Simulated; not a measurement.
# Zn8As8, PBE: a self-consistent calculation at fixed positions

Program: an electronic-structure code (development build), plane waves with its own PAW datasets. The cell is a known structure type with other elements put in, then strained and with its atoms displaced. It was generated, and needn't be a real material.

## Input

Lengths are in Å, energies in eV and positions fractional. Keys for the starting density, mixing and convergence are left out.

```yaml
crystal:
  lattice:
    - [5.91118, 0.028136, 0.000562]
    - [0.035028, 7.397087, 0.063619]
    - [0.000734, 0.066693, 7.679658]
  atoms:
    - { symbol: Zn, position: [0.500434, 0.109527, 0.856514] }
    - { symbol: Zn, position: [0.003878, 0.905844, 0.397743] }
    - { symbol: Zn, position: [0.977361, 0.372415, 0.135986] }
    - { symbol: Zn, position: [0.559347, 0.596954, 0.634356] }
    - { symbol: Zn, position: [0.516001, 0.876929, 0.147236] }
    - { symbol: Zn, position: [0.962055, 0.127788, 0.6412] }
    - { symbol: Zn, position: [0.028979, 0.604852, 0.882015] }
    - { symbol: Zn, position: [0.445833, 0.382374, 0.357088] }
    - { symbol: As, position: [0.147457, 0.108972, 0.093779] }
    - { symbol: As, position: [0.373816, 0.905975, 0.586794] }
    - { symbol: As, position: [0.66973, 0.443895, 0.878702] }
    - { symbol: As, position: [0.887538, 0.584674, 0.386308] }
    - { symbol: As, position: [0.871907, 0.894167, 0.893778] }
    - { symbol: As, position: [0.681693, 0.07667, 0.433351] }
    - { symbol: As, position: [0.363506, 0.561486, 0.091097] }
    - { symbol: As, position: [0.16402, 0.431535, 0.615263] }
kpoints:
  mp_grid: { grid: [3, 3, 3], shift: [0.0, 0.5, 0.0] }
magnetization:
  spin_polarized: false
scf:
  occupations: { method: fermi_dirac }
  lower_state_search: "off"
hamiltonian:
  pseudopotentials: { kind: paw }
  xc: pbe
basis:
  ecutwfc: 420
```

## Result

- Free energy: -65400.9738 eV per cell, -4087.5609 eV per atom (its zero depends on the PAW datasets)
- Energy extrapolated to zero smearing: -65400.9586 eV per cell
- Valence electrons: 216
- k-points at the start of the run: 14
- Spin: not polarised

Electrons near each atom are the smooth valence density's integral over a sphere (radii in Å: Zn 1.40, As 1.40). The spheres may overlap, only waves up to 11 Å⁻¹ are summed, and the values aren't ionic charges.

| Atom | Electrons |
|---|---|
| Zn 1 | 11.05 |
| Zn 2 | 11.37 |
| Zn 3 | 11.44 |
| Zn 4 | 11.36 |
| Zn 5 | 10.98 |
| Zn 6 | 11.31 |
| Zn 7 | 11.47 |
| Zn 8 | 11.12 |
| As 9 | 14.02 |
| As 10 | 14.00 |
| As 11 | 14.13 |
| As 12 | 13.98 |
| As 13 | 13.96 |
| As 14 | 14.17 |
| As 15 | 14.06 |
| As 16 | 14.04 |

Long-wave Fourier components of the smooth valence density, as its integral over the cell times exp(-iG·r), in electrons:

| h k l | d, Å | Re | Im |
|---|---|---|---|
| 0 0 1 | 7.679 | -2.46 | 5.18 |
| 0 1 0 | 7.396 | -5.28 | -0.62 |
| 1 0 0 | 5.911 | 5.02 | 3.66 |
| 0 1 1 | 5.373 | -9.01 | -1.14 |
| 0 1 -1 | 5.282 | -5.66 | -0.30 |
| 1 0 1 | 4.684 | -4.84 | -5.35 |
| 1 0 -1 | 4.684 | 7.96 | -1.84 |
| 1 1 0 | 4.639 | -3.83 | 2.51 |
| 1 -1 0 | 4.596 | 4.03 | 8.16 |
| 1 1 1 | 3.990 | -3.57 | -3.22 |
| 1 -1 -1 | 3.962 | 0.29 | -1.38 |
| 1 1 -1 | 3.952 | -1.41 | -9.55 |
| 1 -1 1 | 3.925 | 8.79 | -5.99 |
| 0 0 2 | 3.839 | 20.8 | -0.29 |

This state isn't known to be the ground state.
